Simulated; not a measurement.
# Mo2InO8Rb, PBE: a self-consistent calculation at fixed positions

Program: an electronic-structure code (development build), plane waves with its own PAW datasets. The cell matches entry 1524298 of the Crystallography Open Database, at 0.971 times its volume per atom.

## Input

Lengths are in Å, energies in eV and positions fractional. Keys for the starting density, mixing and convergence are left out.

```yaml
crystal:
  lattice:
    - [5.760903, 0.0, 0.0]
    - [-2.880452, 4.989089, 0.0]
    - [0.0, 0.0, 7.549487]
  atoms:
    - { symbol: Mo, position: [0.3333, 0.6667, 0.24013] }
    - { symbol: Mo, position: [0.6667, 0.3333, 0.75987] }
    - { symbol: In, position: [0.0, 0.0, 0.0] }
    - { symbol: O, position: [0.3333, 0.6667, 0.4935] }
    - { symbol: O, position: [0.6667, 0.3333, 0.5065] }
    - { symbol: Rb, position: [0.0, 0.0, 0.5] }
    - { symbol: O, position: [0.151, 0.302, 0.1738] }
    - { symbol: O, position: [0.698, 0.849, 0.1738] }
    - { symbol: O, position: [0.151, 0.849, 0.1738] }
    - { symbol: O, position: [0.302, 0.151, 0.8262] }
    - { symbol: O, position: [0.849, 0.698, 0.8262] }
    - { symbol: O, position: [0.849, 0.151, 0.8262] }
kpoints:
  mp_grid: { grid: [4, 4, 3], shift: [0.0, 0.0, 0.5] }
magnetization:
  spin_polarized: false
scf:
  occupations: { method: fermi_dirac }
  lower_state_search: "off"
hamiltonian:
  pseudopotentials: { kind: paw }
  xc: pbe
basis:
  ecutwfc: 420
```

## Result

- Free energy: -23317.2413 eV per cell, -1943.1034 eV per atom (its zero depends on the PAW datasets)
- Energy extrapolated to zero smearing: -23317.2413 eV per cell
- Valence electrons: 98
- k-points at the start of the run: 17
- Spin: not polarised

Electrons near each atom are the smooth valence density's integral over a sphere (radii in Å: Mo 1.40, In 1.40, O 0.95, Rb 1.40). The spheres may overlap, only waves up to 11 Å⁻¹ are summed, and the values aren't ionic charges.

| Atom | Electrons |
|---|---|
| Mo 1 | 13.22 |
| Mo 2 | 13.22 |
| In 3 | 12.34 |
| O 4 | 5.50 |
| O 5 | 5.50 |
| Rb 6 | 7.48 |
| O 7 | 5.70 |
| O 8 | 5.70 |
| O 9 | 5.70 |
| O 10 | 5.70 |
| O 11 | 5.70 |
| O 12 | 5.70 |

Long-wave Fourier components of the smooth valence density, as its integral over the cell times exp(-iG·r), in electrons:

| h k l | d, Å | Re | Im |
|---|---|---|---|
| 0 0 1 | 7.550 | 9.67 | 0.00 |
| 1 -1 0 | 4.989 | 9.80 | 0.00 |
| 0 1 0 | 4.989 | 9.82 | 0.00 |
| 1 0 0 | 4.989 | 9.82 | 0.00 |
| 1 -1 1 | 4.162 | 35.5 | 0.00 |
| 1 -1 -1 | 4.162 | -11.1 | 0.00 |
| 0 1 1 | 4.162 | 35.5 | 0.00 |
| 0 1 -1 | 4.162 | -11.1 | 0.00 |
| 1 0 1 | 4.162 | -11.1 | 0.00 |
| 1 0 -1 | 4.162 | 35.5 | 0.00 |
| 0 0 2 | 3.775 | -11.2 | 0.00 |
| 1 -1 2 | 3.010 | 16.3 | 0.00 |
| 1 -1 -2 | 3.010 | 4.45 | 0.00 |
| 0 1 2 | 3.010 | 16.3 | 0.00 |

This state isn't known to be the ground state.
